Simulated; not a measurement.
# RbHgF3, HSE06: a self-consistent calculation at fixed positions

Program: an electronic-structure code (development build), plane waves with its own PAW datasets. The cell is a known structure type with other elements put in, at an estimated volume. It was generated, and needn't be a real material.

## Input

Lengths are in Å, energies in eV and positions fractional. Keys for the starting density, mixing and convergence are left out.

```yaml
crystal:
  lattice:
    - [4.596453, 0.0, 0.0]
    - [0.0, 4.596453, 0.0]
    - [0.0, 0.0, 4.596453]
  atoms:
    - { symbol: Rb, position: [0.0, 0.0, 0.0] }
    - { symbol: Hg, position: [0.5, 0.5, 0.5] }
    - { symbol: F, position: [0.0, 0.5, 0.5] }
    - { symbol: F, position: [0.5, 0.0, 0.5] }
    - { symbol: F, position: [0.5, 0.5, 0.0] }
kpoints:
  mp_grid: { grid: [2, 2, 2], shift: [0, 0, 0] }
magnetization:
  spin_polarized: false
scf:
  occupations: { method: fermi_dirac }
hamiltonian:
  pseudopotentials: { kind: paw }
  xc: hse06
basis:
  ecutwfc: 420
```

## Result

The hybrid ran on the mesh above. Its free energy and density were then corrected to a 4×4×4 mesh, by adding the change that a PBE run showed between the two meshes.

- Free energy: -19512.4557 eV per cell, -3902.4911 eV per atom (its zero depends on the PAW datasets)
- Valence electrons: 50
- k-points at the start of the run: 4
- Spin: not polarised

Electrons near each atom are the smooth valence density's integral over a sphere (radii in Å: Rb 1.40, Hg 1.40, F 0.96). The spheres may overlap, only waves up to 11 Å⁻¹ are summed, and the values aren't ionic charges.

| Atom | Electrons |
|---|---|
| Rb 1 | 7.44 |
| Hg 2 | 18.34 |
| F 3 | 6.70 |
| F 4 | 6.70 |
| F 5 | 6.70 |

Long-wave Fourier components of the smooth valence density, as its integral over the cell times exp(-iG·r), in electrons:

| h k l | d, Å | Re | Im |
|---|---|---|---|
| 0 0 1 | 4.596 | -16.2 | 0.00 |
| 0 1 0 | 4.596 | -16.2 | 0.00 |
| 1 0 0 | 4.596 | -16.2 | 0.00 |
| 0 1 1 | 3.250 | 12.1 | 0.00 |
| 0 1 -1 | 3.250 | 12.1 | 0.00 |
| 1 0 1 | 3.250 | 12.1 | 0.00 |
| 1 0 -1 | 3.250 | 12.1 | 0.00 |
| 1 1 0 | 3.250 | 12.1 | 0.00 |
| 1 -1 0 | 3.250 | 12.1 | 0.00 |
| 1 1 1 | 2.654 | 7.69 | 0.00 |
| 1 1 -1 | 2.654 | 7.69 | 0.00 |
| 1 -1 1 | 2.654 | 7.69 | 0.00 |
| 1 -1 -1 | 2.654 | 7.69 | 0.00 |
| 0 0 2 | 2.298 | 26.1 | 0.00 |

This state isn't known to be the ground state.
